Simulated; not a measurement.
# Si4S4Zr4, PBE: a self-consistent calculation at fixed positions

Program: an electronic-structure code (development build), plane waves with its own PAW datasets. The cell is a slab in vacuum. It was generated, and needn't be a real material.

## Input

Lengths are in Å, energies in eV and positions fractional. Keys for the starting density, mixing and convergence are left out.

```yaml
crystal:
  lattice:
    - [7.97424, 0.0, 0.0]
    - [-0.05965, 4.929565, 0.0]
    - [0.0, 0.0, 16.975772]
  atoms:
    - { symbol: Si, position: [0.997951, 0.636613, 0.113702] }
    - { symbol: Si, position: [0.980827, 0.121999, 0.25325] }
    - { symbol: Si, position: [0.005603, 0.098678, 0.110282] }
    - { symbol: Si, position: [0.000805, 0.618509, 0.255579] }
    - { symbol: S, position: [0.627042, 0.881624, 0.033351] }
    - { symbol: S, position: [0.614947, 0.378526, 0.181741] }
    - { symbol: S, position: [0.373232, 0.372452, 0.037598] }
    - { symbol: S, position: [0.362866, 0.88471, 0.186161] }
    - { symbol: Zr, position: [0.269913, 0.88487, 0.036665] }
    - { symbol: Zr, position: [0.257574, 0.356438, 0.184977] }
    - { symbol: Zr, position: [0.715245, 0.371662, 0.038175] }
    - { symbol: Zr, position: [0.722854, 0.87889, 0.177887] }
kpoints:
  mp_grid: { grid: [3, 4, 1], shift: [0.5, 0.0, 0.0] }
magnetization:
  spin_polarized: false
scf:
  occupations: { method: fermi_dirac }
  lower_state_search: "off"
hamiltonian:
  pseudopotentials: { kind: paw }
  xc: pbe
basis:
  ecutwfc: 420
```

## Result

- Free energy: -22893.6713 eV per cell, -1907.8059 eV per atom (its zero depends on the PAW datasets)
- Energy extrapolated to zero smearing: -22893.5573 eV per cell
- Valence electrons: 88
- k-points at the start of the run: 7
- Spin: not polarised

Electrons near each atom are the smooth valence density's integral over a sphere (radii in Å: Si 1.40, S 1.32, Zr 1.40). The spheres may overlap, only waves up to 11 Å⁻¹ are summed, and the values aren't ionic charges.

| Atom | Electrons |
|---|---|
| Si 1 | 3.63 |
| Si 2 | 3.40 |
| Si 3 | 3.67 |
| Si 4 | 3.36 |
| S 5 | 5.47 |
| S 6 | 5.43 |
| S 7 | 5.44 |
| S 8 | 5.42 |
| Zr 9 | 10.00 |
| Zr 10 | 10.15 |
| Zr 11 | 10.00 |
| Zr 12 | 10.13 |

Long-wave Fourier components of the smooth valence density, as its integral over the cell times exp(-iG·r), in electrons:

| h k l | d, Å | Re | Im |
|---|---|---|---|
| 0 0 1 | 16.976 | 54.2 | -52.8 |
| 0 0 2 | 8.488 | 1.90 | -45.4 |
| 1 0 0 | 7.974 | -7.36 | -0.50 |
| 1 0 1 | 7.217 | -10.2 | 0.48 |
| 1 0 -1 | 7.217 | -9.14 | -0.41 |
| 1 0 2 | 5.811 | -7.90 | 6.37 |
| 1 0 -2 | 5.811 | -8.06 | -4.95 |
| 0 0 3 | 5.659 | -7.96 | -9.58 |
| 0 1 0 | 4.930 | 2.15 | -1.29 |
| 0 1 1 | 4.734 | 0.68 | -1.68 |
| 0 1 -1 | 4.734 | 2.64 | 0.48 |
| 1 0 3 | 4.615 | -0.43 | 4.02 |
| 1 0 -3 | 4.615 | -2.56 | -3.93 |
| 0 1 2 | 4.263 | -0.14 | -0.95 |

This state isn't known to be the ground state.
